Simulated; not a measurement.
# Cl4Gd4C2, r2SCAN: a self-consistent calculation at fixed positions

Program: an electronic-structure code (development build), plane waves with its own PAW datasets. The cell is a slab in vacuum. It was generated, and needn't be a real material.

## Input

Lengths are in Å, energies in eV and positions fractional. Keys for the starting density, mixing and convergence are left out.

```yaml
crystal:
  lattice:
    - [3.699934, 0.0, 0.0]
    - [1.845905, -3.224861, 0.0]
    - [0.0, 0.0, 26.404243]
  atoms:
    - { symbol: Cl, position: [0.319078, 0.349701, 0.297886] }
    - { symbol: Cl, position: [0.291322, 0.356955, 0.646611] }
    - { symbol: Cl, position: [0.697397, 0.667773, 0.060742] }
    - { symbol: Cl, position: [0.64495, 0.695552, 0.415833] }
    - { symbol: Gd, position: [0.345147, 0.344839, 0.12707] }
    - { symbol: Gd, position: [0.309459, 0.33109, 0.481131] }
    - { symbol: Gd, position: [0.637357, 0.667088, 0.228458] }
    - { symbol: Gd, position: [0.66451, 0.682343, 0.581455] }
    - { symbol: C, position: [0.016589, 0.995275, 0.175568] }
    - { symbol: C, position: [0.986947, 0.992734, 0.529653] }
kpoints:
  mp_grid: { grid: [6, 6, 1], shift: [0.5, 0.0, 0.0] }
magnetization:
  spin_polarized: false
scf:
  occupations: { method: methfessel_paxton, width: 0.1002 }
hamiltonian:
  pseudopotentials: { kind: paw }
  xc: r2scan
basis:
  ecutwfc: 500
```

## Result

- Free energy: -42205.1548 eV per cell, -4220.5155 eV per atom (its zero depends on the PAW datasets)
- Energy extrapolated to zero smearing: -42205.1565 eV per cell
- Valence electrons: 108
- k-points at the start of the run: 18
- Spin: not polarised

Electrons near each atom are the smooth valence density's integral over a sphere (radii in Å: Cl 1.28, Gd 1.40, C 1.06). The spheres may overlap, only waves up to 11 Å⁻¹ are summed, and the values aren't ionic charges.

| Atom | Electrons |
|---|---|
| Cl 1 | 6.25 |
| Cl 2 | 6.29 |
| Cl 3 | 6.28 |
| Cl 4 | 6.28 |
| Gd 5 | 15.90 |
| Gd 6 | 15.91 |
| Gd 7 | 15.86 |
| Gd 8 | 15.90 |
| C 9 | 3.68 |
| C 10 | 3.69 |

Long-wave Fourier components of the smooth valence density, as its integral over the cell times exp(-iG·r), in electrons:

| h k l | d, Å | Re | Im |
|---|---|---|---|
| 0 0 1 | 26.404 | -26.3 | -33.8 |
| 0 0 2 | 13.202 | 10.9 | -38.7 |
| 0 0 3 | 8.801 | -28.0 | 11.5 |
| 0 0 4 | 6.601 | 0.28 | -0.27 |
| 0 0 5 | 5.281 | -1.90 | -8.97 |
| 0 0 6 | 4.401 | -10.3 | 11.8 |
| 0 0 7 | 3.772 | 1.14 | -0.60 |
| 0 0 8 | 3.300 | 7.69 | 13.0 |
| 0 1 0 | 3.225 | -24.2 | 1.96 |
| 1 0 0 | 3.211 | -24.0 | -2.13 |
| 1 1 0 | 3.208 | -24.6 | -0.21 |
| 0 1 1 | 3.201 | 3.71 | 6.32 |
| 0 1 -1 | 3.201 | 4.86 | -9.69 |
| 1 0 1 | 3.188 | 2.25 | 10.1 |

This state isn't known to be the ground state.
